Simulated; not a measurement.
# Y2Ge4Rh4, PBE: a self-consistent calculation at fixed positions

Program: an electronic-structure code (development build), plane waves with its own PAW datasets. The cell is disordered. It was generated, and needn't be a real material.

## Input

Lengths are in Å, energies in eV and positions fractional. Keys for the starting density, mixing and convergence are left out.

```yaml
crystal:
  lattice:
    - [6.24397, 0.923928, -0.681381]
    - [0.360602, 5.309309, -1.201927]
    - [-1.017734, -1.269132, 5.812109]
  atoms:
    - { symbol: "Y", position: [0.829493, 0.358975, 0.668823] }
    - { symbol: "Y", position: [0.426232, 0.675028, 0.406805] }
    - { symbol: Ge, position: [0.226452, 0.709833, 0.929714] }
    - { symbol: Ge, position: [0.770051, 0.923751, 0.83451] }
    - { symbol: Ge, position: [0.033053, 0.317496, 0.122457] }
    - { symbol: Ge, position: [0.599212, 0.370894, 0.992351] }
    - { symbol: Rh, position: [0.274116, 0.115155, 0.822343] }
    - { symbol: Rh, position: [0.59615, 0.868941, 0.12391] }
    - { symbol: Rh, position: [0.007263, 0.959821, 0.252069] }
    - { symbol: Rh, position: [0.996028, 0.700215, 0.518776] }
kpoints:
  mp_grid: { grid: [3, 4, 4], shift: [0.5, 0.0, 0.5] }
magnetization:
  spin_polarized: false
scf:
  occupations: { method: fermi_dirac }
  lower_state_search: "off"
hamiltonian:
  pseudopotentials: { kind: paw }
  xc: pbe
basis:
  ecutwfc: 420
```

## Result

- Free energy: -50490.6800 eV per cell, -5049.0680 eV per atom (its zero depends on the PAW datasets)
- Energy extrapolated to zero smearing: -50490.5755 eV per cell
- Valence electrons: 146
- k-points at the start of the run: 24
- Spin: not polarised

Electrons near each atom are the smooth valence density's integral over a sphere (radii in Å: Y 1.40, Ge 1.40, Rh 1.40). The spheres may overlap, only waves up to 11 Å⁻¹ are summed, and the values aren't ionic charges.

| Atom | Electrons |
|---|---|
| Y 1 | 9.11 |
| Y 2 | 9.05 |
| Ge 3 | 13.25 |
| Ge 4 | 13.47 |
| Ge 5 | 13.28 |
| Ge 6 | 13.38 |
| Rh 7 | 16.39 |
| Rh 8 | 16.39 |
| Rh 9 | 16.52 |
| Rh 10 | 16.47 |

Long-wave Fourier components of the smooth valence density, as its integral over the cell times exp(-iG·r), in electrons:

| h k l | d, Å | Re | Im |
|---|---|---|---|
| 1 0 0 | 6.014 | 17.3 | 1.88 |
| 0 0 1 | 5.310 | 29.2 | 0.51 |
| 0 1 0 | 4.896 | 15.5 | 16.5 |
| 0 1 -1 | 4.591 | 1.85 | -13.0 |
| 1 0 -1 | 4.528 | -20.3 | 4.82 |
| 1 1 -1 | 4.355 | 5.18 | 1.72 |
| 1 1 0 | 4.038 | 4.61 | 0.94 |
| 1 -1 0 | 3.595 | 1.56 | 1.39 |
| 1 0 1 | 3.594 | -13.9 | -5.83 |
| 1 -1 1 | 3.203 | 19.1 | 5.38 |
| 0 1 1 | 3.058 | 14.4 | -13.9 |
| 2 0 0 | 3.007 | 8.50 | -12.2 |
| 2 1 -1 | 2.971 | 4.54 | -1.36 |
| 1 1 -2 | 2.948 | 22.3 | -5.06 |

This state isn't known to be the ground state.
